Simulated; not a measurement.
# Ga4CaBaO8, a composed functional: a self-consistent calculation at fixed positions

Program: an electronic-structure code (development build), plane waves with its own PAW datasets. The cell is disordered. It was generated, and needn't be a real material.

## Input

Lengths are in Å, energies in eV and positions fractional. Keys for the starting density, mixing and convergence are left out.

```yaml
crystal:
  lattice:
    - [6.575026, -0.793486, 0.464132]
    - [-0.436657, 4.880845, 0.707588]
    - [-0.356449, 1.002859, 6.695122]
  atoms:
    - { symbol: Ga, position: [0.668983, 0.526019, 0.327719] }
    - { symbol: Ga, position: [0.399862, 0.763091, 0.50111] }
    - { symbol: Ga, position: [0.2737, 0.16873, 0.781691] }
    - { symbol: Ga, position: [0.018813, 0.73429, 0.029474] }
    - { symbol: Ca, position: [0.835093, 0.853332, 0.618125] }
    - { symbol: Ba, position: [0.705462, 0.164024, 0.00544] }
    - { symbol: O, position: [0.384946, 0.274562, 0.235474] }
    - { symbol: O, position: [0.307413, 0.863464, 0.173416] }
    - { symbol: O, position: [0.111444, 0.34948, 0.248613] }
    - { symbol: O, position: [0.09012, 0.776576, 0.36336] }
    - { symbol: O, position: [0.11667, 0.408404, 0.515014] }
    - { symbol: O, position: [0.316108, 0.583865, 0.03425] }
    - { symbol: O, position: [0.556289, 0.15651, 0.60964] }
    - { symbol: O, position: [0.209705, 0.098223, 0.471374] }
kpoints:
  mp_grid: { grid: [3, 4, 3], shift: [0.0, 0.0, 0.0] }
magnetization:
  spin_polarized: false
scf:
  occupations: { method: fermi_dirac }
  lower_state_search: "off"
hamiltonian:
  pseudopotentials: { kind: paw }
  xc: { exchange: { rpw86: 0.8, rpbe: 0.2 }, correlation: lyp }
basis:
  ecutwfc: 420
```

## Result

- Free energy: -27623.2602 eV per cell, -1973.0900 eV per atom (its zero depends on the PAW datasets)
- Energy extrapolated to zero smearing: -27623.1304 eV per cell
- Valence electrons: 120
- k-points at the start of the run: 19
- Spin: not polarised

Electrons near each atom are the smooth valence density's integral over a sphere (radii in Å: Ga 1.40, Ca 1.40, Ba 1.40, O 0.95). The spheres may overlap, only waves up to 11 Å⁻¹ are summed, and the values aren't ionic charges.

| Atom | Electrons |
|---|---|
| Ga 1 | 11.92 |
| Ga 2 | 11.90 |
| Ga 3 | 11.90 |
| Ga 4 | 12.04 |
| Ca 5 | 8.43 |
| Ba 6 | 7.41 |
| O 7 | 5.41 |
| O 8 | 5.46 |
| O 9 | 5.39 |
| O 10 | 5.44 |
| O 11 | 5.42 |
| O 12 | 5.36 |
| O 13 | 5.56 |
| O 14 | 5.47 |

Long-wave Fourier components of the smooth valence density, as the integral over the cell of the density times exp(-iG·r), in electrons:

| h k l | d, Å | Re | Im |
|---|---|---|---|
| 1 0 0 | 6.500 | -2.29 | -23.2 |
| 0 0 1 | 6.473 | -12.5 | -14.1 |
| 1 0 1 | 4.730 | 8.19 | 0.36 |
| 0 1 0 | 4.637 | 0.74 | 6.67 |
| 1 0 -1 | 4.455 | 11.0 | 1.85 |
| 0 1 1 | 4.446 | 7.94 | 17.1 |
| 1 -1 0 | 4.201 | 2.87 | -15.8 |
| 1 -1 -1 | 3.966 | -2.47 | -12.3 |
| 1 1 0 | 3.456 | -5.44 | 3.74 |
| 1 1 1 | 3.431 | -2.39 | 6.75 |
| 0 1 -1 | 3.330 | -10.8 | -18.2 |
| 2 0 0 | 3.250 | -10.9 | -2.84 |
| 0 0 2 | 3.236 | 10.2 | -4.28 |
| 1 -1 1 | 3.203 | -9.73 | -1.89 |

This state isn't known to be the ground state.
